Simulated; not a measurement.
# Ge, PBEsol: a self-consistent calculation at fixed positions

Program: an electronic-structure code (development build), plane waves with its own PAW datasets. The system is an isolated atom, molecule or cluster in a periodic box.

## Input

Lengths are in Å, energies in eV and positions fractional. Keys for the starting density, mixing and convergence are left out.

```yaml
crystal:
  lattice:
    - [9.654946, 0.0, 0.0]
    - [0.0, 8.620223, 0.0]
    - [0.0, 0.0, 9.487842]
  atoms:
    - { symbol: Ge, position: [0.467739, 0.026299, 0.332623] }
kpoints:
  mp_grid: { grid: [1, 1, 1], shift: [0.0, 0.0, 0.0] }
magnetization:
  spin_polarized: false
scf:
  occupations: { method: gaussian, width: 0.165 }
  lower_state_search: "off"
hamiltonian:
  pseudopotentials: { kind: paw }
  xc: pbesol
basis:
  ecutwfc: 420
```

## Result

- Free energy: -4248.8201 eV per cell, -4248.8201 eV per atom (its zero depends on the PAW datasets)
- Energy extrapolated to zero smearing: -4248.6929 eV per cell
- Valence electrons: 14
- k-points at the start of the run: 1
- Spin: not polarised

Electrons near each atom are the smooth valence density's integral over a sphere (radii in Å: Ge 1.40). The spheres may overlap, only waves up to 11 Å⁻¹ are summed, and the values aren't ionic charges.

| Atom | Electrons |
|---|---|
| Ge 1 | 12.32 |

Long-wave Fourier components of the smooth valence density, as its integral over the cell times exp(-iG·r), in electrons:

| h k l | d, Å | Re | Im |
|---|---|---|---|
| 1 0 0 | 9.655 | -13.0 | -2.68 |
| 0 0 1 | 9.488 | -6.59 | -11.5 |
| 0 1 0 | 8.620 | 13.0 | -2.16 |
| 1 0 1 | 6.767 | 3.95 | 12.1 |
| 1 0 -1 | 6.767 | 8.38 | -9.52 |
| 1 1 0 | 6.430 | -12.6 | -0.47 |
| 1 -1 0 | 6.430 | -11.7 | -4.52 |
| 0 1 1 | 6.380 | -7.94 | -9.72 |
| 0 1 -1 | 6.380 | -4.35 | 11.8 |
| 1 1 1 | 5.323 | 5.58 | 10.7 |
| 1 1 -1 | 5.323 | 6.36 | -10.2 |
| 1 -1 1 | 5.323 | 1.81 | 11.9 |
| 1 -1 -1 | 5.323 | 9.33 | -7.60 |
| 2 0 0 | 4.827 | 10.8 | 4.62 |

This state isn't known to be the ground state.
